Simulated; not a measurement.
# O6Ba2Te2, a composed functional: a self-consistent calculation at fixed positions

Program: an electronic-structure code (development build), plane waves with its own PAW datasets. The cell is a known structure type with other elements put in, at an estimated volume, with no exact symmetry. It was generated, and needn't be a real material.

## Input

Lengths are in Å, energies in eV and positions fractional. Keys for the starting density, mixing and convergence are left out.

```yaml
crystal:
  lattice:
    - [4.54666738, 0.00187749, -0.04271477]
    - [0.00240937, 5.92143892, 0.09407272]
    - [-2.0312056, 0.10706229, 6.78263296]
  atoms:
    - { symbol: O, position: [0.183029, 0.017004, 0.332119] }
    - { symbol: O, position: [0.824741, 0.511985, 0.675345] }
    - { symbol: O, position: [0.818446, 0.984258, 0.670946] }
    - { symbol: O, position: [0.178298, 0.487708, 0.308986] }
    - { symbol: O, position: [0.648416, 0.247388, 0.110108] }
    - { symbol: O, position: [0.350841, 0.748362, 0.900054] }
    - { symbol: Ba, position: [0.335234, 0.256595, 0.693917] }
    - { symbol: Ba, position: [0.675354, 0.740792, 0.305314] }
    - { symbol: Te, position: [0.055694, 0.240652, 0.145771] }
    - { symbol: Te, position: [0.917511, 0.740795, 0.840926] }
kpoints:
  mp_grid: { grid: [4, 3, 3], shift: [0.5, 0.0, 0.5] }
magnetization:
  spin_polarized: false
scf:
  occupations: { method: gaussian, width: 0.1922 }
  lower_state_search: "off"
hamiltonian:
  pseudopotentials: { kind: paw }
  xc: { exchange: { rpw86: 0.87, slater: 0.13 }, correlation: lyp }
basis:
  ecutwfc: 420
```

## Result

- Free energy: -29339.0412 eV per cell, -2933.9041 eV per atom (its zero depends on the PAW datasets)
- Energy extrapolated to zero smearing: -29339.0412 eV per cell
- Valence electrons: 88
- k-points at the start of the run: 18
- Spin: not polarised

Electrons near each atom are the smooth valence density's integral over a sphere (radii in Å: O 0.95, Ba 1.40, Te 1.40). The spheres may overlap, only waves up to 11 Å⁻¹ are summed, and the values aren't ionic charges.

| Atom | Electrons |
|---|---|
| O 1 | 5.78 |
| O 2 | 5.82 |
| O 3 | 5.77 |
| O 4 | 5.74 |
| O 5 | 5.78 |
| O 6 | 5.70 |
| Ba 7 | 7.33 |
| Ba 8 | 7.34 |
| Te 9 | 15.18 |
| Te 10 | 15.14 |

Long-wave Fourier components of the smooth valence density, as the integral over the cell of the density times exp(-iG·r), in electrons:

| h k l | d, Å | Re | Im |
|---|---|---|---|
| 0 0 1 | 6.761 | 9.51 | 0.15 |
| 0 1 0 | 5.919 | -0.68 | -0.05 |
| 0 1 1 | 4.526 | -17.3 | -1.40 |
| 0 1 -1 | 4.385 | 16.1 | 0.27 |
| 1 0 0 | 4.343 | 18.5 | 1.86 |
| 1 0 -1 | 4.274 | 15.7 | 0.38 |
| 1 1 0 | 3.519 | -10.2 | -0.91 |
| 1 -1 0 | 3.485 | 9.93 | 0.02 |
| 1 -1 -1 | 3.482 | -20.9 | 0.83 |
| 1 1 -1 | 3.449 | 20.4 | 1.26 |
| 0 0 2 | 3.380 | -22.2 | -1.24 |
| 1 0 1 | 3.244 | -7.51 | -0.05 |
| 1 0 -2 | 3.159 | -18.0 | -0.01 |
| 0 1 2 | 2.977 | -27.4 | -1.32 |

This state isn't known to be the ground state.
